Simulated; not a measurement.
# HfPt, r2SCAN: a self-consistent calculation at fixed positions

Program: an electronic-structure code (development build), plane waves with its own PAW datasets. The cell is strained, with displaced atoms. It was generated, and needn't be a real material.

## Input

Lengths are in Å, energies in eV and positions fractional. Keys for the starting density, mixing and convergence are left out.

```yaml
crystal:
  lattice:
    - [3.240853, 0.016393, -0.006615]
    - [0.016393, 3.361157, -0.019686]
    - [-0.006615, -0.019686, 3.280742]
  atoms:
    - { symbol: Hf, position: [0.975856, 0.00268, 0.989592] }
    - { symbol: Pt, position: [0.497093, 0.508574, 0.50663] }
kpoints:
  mp_grid: { grid: [6, 5, 6], shift: [0.0, 0.5, 0.5] }
magnetization:
  spin_polarized: false
scf:
  occupations: { method: gaussian, width: 0.0343 }
  lower_state_search: "off"
hamiltonian:
  pseudopotentials: { kind: paw }
  xc: r2scan
basis:
  ecutwfc: 500
```

## Result

- Free energy: -28271.8184 eV per cell, -14135.9092 eV per atom (its zero depends on the PAW datasets)
- Energy extrapolated to zero smearing: -28271.8178 eV per cell
- Valence electrons: 44
- k-points at the start of the run: 90
- Spin: not polarised

Electrons near each atom are the smooth valence density's integral over a sphere (radii in Å: Hf 1.40, Pt 1.40). The spheres may overlap, only waves up to 11 Å⁻¹ are summed, and the values aren't ionic charges.

| Atom | Electrons |
|---|---|
| Hf 1 | 23.99 |
| Pt 2 | 17.20 |

Long-wave Fourier components of the smooth valence density, as its integral over the cell times exp(-iG·r), in electrons:

| h k l | d, Å | Re | Im |
|---|---|---|---|
| 0 1 0 | 3.361 | 6.62 | 0.34 |
| 0 0 1 | 3.281 | 6.52 | 1.71 |
| 1 0 0 | 3.241 | 6.32 | 2.56 |
| 0 1 -1 | 2.362 | 22.6 | -1.28 |
| 1 1 0 | 2.345 | 22.3 | 1.63 |
| 0 1 1 | 2.334 | 22.3 | -0.09 |
| 1 -1 0 | 2.321 | 22.0 | 2.96 |
| 1 0 -1 | 2.310 | 22.0 | 1.69 |
| 1 0 1 | 2.301 | 21.6 | 2.83 |
| 1 1 -1 | 1.918 | 5.74 | 0.77 |
| 1 -1 1 | 1.900 | 5.43 | 2.47 |
| 1 1 1 | 1.897 | 5.52 | 2.71 |
| 1 -1 -1 | 1.890 | 5.70 | 0.53 |
| 0 2 0 | 1.680 | 14.0 | -0.80 |

This state isn't known to be the ground state.
